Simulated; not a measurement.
# Cr2B6Se, PBE: a self-consistent calculation at fixed positions

Program: an electronic-structure code (development build), plane waves with its own PAW datasets. The cell is a known structure type with other elements put in, then strained and with its atoms displaced. It was generated, and needn't be a real material.

## Input

Lengths are in Å, energies in eV and positions fractional. Keys for the starting density, mixing and convergence are left out.

```yaml
crystal:
  lattice:
    - [-0.016344, 0.006179, 2.965825]
    - [3.072546, -4.022396, 1.457347]
    - [3.114578, 4.042655, -1.491909]
  atoms:
    - { symbol: Cr, position: [0.143773, 0.85153, 0.162435] }
    - { symbol: Cr, position: [0.843111, 0.162246, 0.842613] }
    - { symbol: B, position: [0.318159, 0.859592, 0.520843] }
    - { symbol: B, position: [0.673315, 0.124101, 0.466261] }
    - { symbol: B, position: [0.639361, 0.542381, 0.879458] }
    - { symbol: B, position: [0.338583, 0.460353, 0.111127] }
    - { symbol: B, position: [0.494573, 0.878913, 0.867547] }
    - { symbol: B, position: [0.506203, 0.138467, 0.137896] }
    - { symbol: Se, position: [0.976998, 0.508026, 0.493282] }
kpoints:
  mp_grid: { grid: [6, 4, 4], shift: [0.5, 0.0, 0.5] }
magnetization:
  spin_polarized: false
scf:
  occupations: { method: fermi_dirac }
  lower_state_search: "off"
hamiltonian:
  pseudopotentials: { kind: paw }
  xc: pbe
basis:
  ecutwfc: 420
```

## Result

- Free energy: -13154.8265 eV per cell, -1461.6474 eV per atom (its zero depends on the PAW datasets)
- Energy extrapolated to zero smearing: -13154.7565 eV per cell
- Valence electrons: 62
- k-points at the start of the run: 48
- Spin: not polarised

Electrons near each atom are the smooth valence density's integral over a sphere (radii in Å: Cr 1.40, B 1.15, Se 1.40). The spheres may overlap, only waves up to 11 Å⁻¹ are summed, and the values aren't ionic charges.

| Atom | Electrons |
|---|---|
| Cr 1 | 14.80 |
| Cr 2 | 14.76 |
| B 3 | 3.34 |
| B 4 | 3.26 |
| B 5 | 3.24 |
| B 6 | 3.30 |
| B 7 | 3.74 |
| B 8 | 3.82 |
| Se 9 | 15.19 |

Long-wave Fourier components of the smooth valence density, as its integral over the cell times exp(-iG·r), in electrons:

| h k l | d, Å | Re | Im |
|---|---|---|---|
| 0 0 1 | 4.926 | 1.21 | -0.91 |
| 0 1 0 | 4.895 | 1.63 | 0.11 |
| 0 1 -1 | 4.035 | 3.35 | -1.01 |
| 0 1 1 | 3.093 | 25.1 | -1.50 |
| 1 0 0 | 2.788 | 15.6 | 1.79 |
| 1 1 -1 | 2.780 | 14.7 | 0.70 |
| 1 0 -1 | 2.686 | 6.72 | -0.05 |
| 1 1 0 | 2.663 | 7.59 | -0.75 |
| 0 1 -2 | 2.473 | -23.0 | 1.37 |
| 0 0 2 | 2.463 | 4.26 | 1.18 |
| 0 2 -1 | 2.461 | -22.5 | 2.34 |
| 0 2 0 | 2.447 | 4.67 | -0.43 |
| 1 -1 0 | 2.237 | -15.1 | -2.07 |
| 1 1 -2 | 2.235 | -16.9 | -0.28 |

This state isn't known to be the ground state.
